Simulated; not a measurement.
# Li4Mn2Si2O8, r2SCAN: a self-consistent calculation at fixed positions

Program: an electronic-structure code (development build), plane waves with its own PAW datasets. The cell matches entry 2236685 of the Crystallography Open Database, at 0.962 times its volume per atom.

## Input

Lengths are in Å, energies in eV and positions fractional. Keys for the starting density, mixing and convergence are left out.

```yaml
crystal:
  lattice:
    - [6.23134517, 0.0, 0.0]
    - [0.0, 5.29802028, 0.0]
    - [0.0, 0.0, 4.90400242]
  atoms:
    - { symbol: Li, position: [0.7503, 0.8312, 0.995] }
    - { symbol: Li, position: [0.7497, 0.1688, 0.495] }
    - { symbol: Li, position: [0.2497, 0.8312, 0.995] }
    - { symbol: Li, position: [0.2503, 0.1688, 0.495] }
    - { symbol: Mn, position: [0.5, 0.33172, 0.9968] }
    - { symbol: Mn, position: [0.0, 0.66828, 0.4968] }
    - { symbol: Si, position: [0.0, 0.3209, 0.9851] }
    - { symbol: Si, position: [0.5, 0.6791, 0.4851] }
    - { symbol: O, position: [0.5, 0.6868, 0.1569] }
    - { symbol: O, position: [0.0, 0.3132, 0.6569] }
    - { symbol: O, position: [0.5, 0.3867, 0.5804] }
    - { symbol: O, position: [0.0, 0.6133, 0.0804] }
    - { symbol: O, position: [0.7887, 0.1799, 0.0979] }
    - { symbol: O, position: [0.7113, 0.8201, 0.5979] }
    - { symbol: O, position: [0.2113, 0.1799, 0.0979] }
    - { symbol: O, position: [0.2887, 0.8201, 0.5979] }
kpoints:
  mp_grid: { grid: [3, 4, 4], shift: [0.5, 0.5, 0.5] }
magnetization:
  spin_polarized: false
scf:
  occupations: { method: methfessel_paxton, width: 0.0185 }
  lower_state_search: "off"
hamiltonian:
  pseudopotentials: { kind: paw }
  xc: r2scan
basis:
  ecutwfc: 500
```

## Result

- Free energy: -14466.9518 eV per cell, -904.1845 eV per atom (its zero depends on the PAW datasets)
- Energy extrapolated to zero smearing: -14466.9520 eV per cell
- Valence electrons: 98
- k-points at the start of the run: 8
- Spin: not polarised

Electrons near each atom are the smooth valence density's integral over a sphere (radii in Å: Li 1.40, Mn 1.40, Si 1.40, O 0.95). The spheres may overlap, only waves up to 11 Å⁻¹ are summed, and the values aren't ionic charges.

| Atom | Electrons |
|---|---|
| Li 1 | 3.80 |
| Li 2 | 3.80 |
| Li 3 | 3.80 |
| Li 4 | 3.80 |
| Mn 5 | 14.51 |
| Mn 6 | 14.51 |
| Si 7 | 7.61 |
| Si 8 | 7.61 |
| O 9 | 5.90 |
| O 10 | 5.90 |
| O 11 | 5.87 |
| O 12 | 5.87 |
| O 13 | 5.90 |
| O 14 | 5.90 |
| O 15 | 5.90 |
| O 16 | 5.90 |

Long-wave Fourier components of the smooth valence density, as its integral over the cell times exp(-iG·r), in electrons:

| h k l | d, Å | Re | Im |
|---|---|---|---|
| 0 1 0 | 5.298 | -13.5 | 0.00 |
| 1 1 0 | 4.036 | 0.00 | 10.2 |
| 1 -1 0 | 4.036 | 0.00 | -10.2 |
| 1 0 1 | 3.854 | -12.8 | 0.57 |
| 1 0 -1 | 3.854 | -12.8 | -0.57 |
| 0 1 1 | 3.599 | 0.88 | -19.1 |
| 0 1 -1 | 3.599 | -0.88 | -19.1 |
| 1 1 1 | 3.116 | 6.97 | -0.53 |
| 1 1 -1 | 3.116 | 6.97 | 0.53 |
| 1 -1 1 | 3.116 | 6.97 | -0.53 |
| 1 -1 -1 | 3.116 | 6.97 | 0.53 |
| 2 0 0 | 3.116 | 17.5 | 0.00 |
| 2 1 0 | 2.686 | -29.7 | 0.00 |
| 2 -1 0 | 2.686 | -29.7 | 0.00 |

This state isn't known to be the ground state.
